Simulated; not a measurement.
# Os2PrGe2, r2SCAN: a self-consistent calculation at fixed positions

Program: an electronic-structure code (development build), plane waves with its own PAW datasets. The cell is a known structure type with other elements put in, then strained and with its atoms displaced. It was generated, and needn't be a real material.

## Input

Lengths are in Å, energies in eV and positions fractional. Keys for the starting density, mixing and convergence are left out.

```yaml
crystal:
  lattice:
    - [-0.057881, 4.292269, -0.008144]
    - [4.151948, -0.057881, 0.045578]
    - [1.993458, 2.126767, -5.209659]
  atoms:
    - { symbol: Os, position: [0.723429, 0.221529, 0.522096] }
    - { symbol: Os, position: [0.266339, 0.768868, 0.483088] }
    - { symbol: Pr, position: [0.983966, 0.977116, 0.021305] }
    - { symbol: Ge, position: [0.379374, 0.383623, 0.213902] }
    - { symbol: Ge, position: [0.622742, 0.621182, 0.755449] }
kpoints:
  mp_grid: { grid: [5, 5, 4], shift: [0.5, 0.0, 0.5] }
magnetization:
  spin_polarized: false
scf:
  occupations: { method: fermi_dirac, width: 0.03 }
  lower_state_search: standard
hamiltonian:
  pseudopotentials: { kind: paw }
  xc: r2scan
basis:
  ecutwfc: 500
```

## Result

- Free energy: -38349.9919 eV per cell, -7669.9984 eV per atom (its zero depends on the PAW datasets)
- Energy extrapolated to zero smearing: -38349.9708 eV per cell
- Valence electrons: 73
- k-points at the start of the run: 50
- Spin: not polarised

Electrons near each atom are the smooth valence density's integral over a sphere (radii in Å: Os 1.40, Pr 1.40, Ge 1.40). The spheres may overlap, only waves up to 11 Å⁻¹ are summed, and the values aren't ionic charges.

| Atom | Electrons |
|---|---|
| Os 1 | 14.91 |
| Os 2 | 14.91 |
| Pr 3 | 10.39 |
| Ge 4 | 13.42 |
| Ge 5 | 13.59 |

Long-wave Fourier components of the smooth valence density, as its integral over the cell times exp(-iG·r), in electrons:

| h k l | d, Å | Re | Im |
|---|---|---|---|
| 0 0 1 | 5.228 | -13.7 | -0.54 |
| 1 0 1 | 3.974 | -9.26 | -1.80 |
| 1 0 0 | 3.965 | -11.4 | 0.78 |
| 0 1 0 | 3.886 | -5.25 | 1.43 |
| 0 1 1 | 3.830 | -9.85 | -1.29 |
| 1 -1 0 | 3.025 | 6.67 | -0.11 |
| 1 1 1 | 2.943 | 6.79 | 1.22 |
| 1 0 2 | 2.710 | 15.7 | 0.96 |
| 1 0 -1 | 2.701 | 19.4 | 0.18 |
| 0 1 -1 | 2.697 | 10.5 | -0.07 |
| 0 1 2 | 2.641 | 12.3 | 1.13 |
| 1 -1 1 | 2.638 | 22.6 | -0.74 |
| 0 0 2 | 2.614 | 2.11 | -4.98 |
| 1 -1 -1 | 2.598 | 21.6 | 0.49 |

This state isn't known to be the ground state.
